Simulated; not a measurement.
# TlF6YSr2, r2SCAN: a self-consistent calculation at fixed positions

Program: an electronic-structure code (development build), plane waves with its own PAW datasets. The cell is a known structure type with other elements put in, then strained and with its atoms displaced. It was generated, and needn't be a real material.

## Input

Lengths are in Å, energies in eV and positions fractional. Keys for the starting density, mixing and convergence are left out.

```yaml
crystal:
  lattice:
    - [-0.005052, 4.177102, 4.390687]
    - [4.231619, -0.021991, 4.407626]
    - [4.217166, 4.179588, -0.007538]
  atoms:
    - { symbol: Tl, position: [0.99269, 0.001363, 0.00123] }
    - { symbol: F, position: [0.75474, 0.240268, 0.249658] }
    - { symbol: F, position: [0.249663, 0.749404, 0.247159] }
    - { symbol: F, position: [0.253344, 0.747684, 0.757197] }
    - { symbol: F, position: [0.7485, 0.248468, 0.740775] }
    - { symbol: F, position: [0.255036, 0.241239, 0.751194] }
    - { symbol: F, position: [0.744366, 0.755198, 0.243448] }
    - { symbol: "Y", position: [0.48999, 0.507147, 0.504415] }
    - { symbol: Sr, position: [0.251779, 0.24875, 0.246151] }
    - { symbol: Sr, position: [0.75686, 0.739692, 0.744571] }
kpoints:
  mp_grid: { grid: [4, 4, 4], shift: [0.5, 0.0, 0.0] }
magnetization:
  spin_polarized: false
scf:
  occupations: { method: fermi_dirac }
  lower_state_search: "off"
hamiltonian:
  pseudopotentials: { kind: paw }
  xc: r2scan
basis:
  ecutwfc: 500
```

## Result

- Free energy: -27292.5882 eV per cell, -2729.2588 eV per atom (its zero depends on the PAW datasets)
- Energy extrapolated to zero smearing: -27292.5037 eV per cell
- Valence electrons: 86
- k-points at the start of the run: 32
- Spin: not polarised

Electrons near each atom are the smooth valence density's integral over a sphere (radii in Å: Tl 1.40, F 0.96, Y 1.40, Sr 1.40). The spheres may overlap, only waves up to 11 Å⁻¹ are summed, and the values aren't ionic charges.

| Atom | Electrons |
|---|---|
| Tl 1 | 11.84 |
| F 2 | 6.80 |
| F 3 | 6.81 |
| F 4 | 6.81 |
| F 5 | 6.81 |
| F 6 | 6.77 |
| F 7 | 6.77 |
| Y 8 | 9.30 |
| Sr 9 | 8.03 |
| Sr 10 | 8.03 |

Long-wave Fourier components of the smooth valence density, as its integral over the cell times exp(-iG·r), in electrons:

| h k l | d, Å | Re | Im |
|---|---|---|---|
| 0 1 0 | 4.951 | 2.66 | 0.26 |
| 0 0 1 | 4.928 | 2.46 | 0.14 |
| 1 0 0 | 4.926 | 2.01 | -0.04 |
| 1 1 1 | 4.917 | 2.44 | 0.35 |
| 1 1 0 | 4.403 | 16.2 | 0.52 |
| 0 1 1 | 4.227 | 16.2 | -0.80 |
| 1 0 1 | 4.189 | 16.1 | -0.30 |
| 1 2 1 | 3.053 | 10.8 | 0.42 |
| 1 0 -1 | 3.046 | 10.7 | 0.19 |
| 0 1 -1 | 3.044 | 10.8 | 1.02 |
| 2 1 1 | 3.026 | 10.6 | -0.42 |
| 1 -1 0 | 2.982 | 10.3 | 0.98 |
| 1 1 2 | 2.969 | 10.3 | 0.46 |
| 1 2 0 | 2.639 | 1.78 | 0.30 |

This state isn't known to be the ground state.
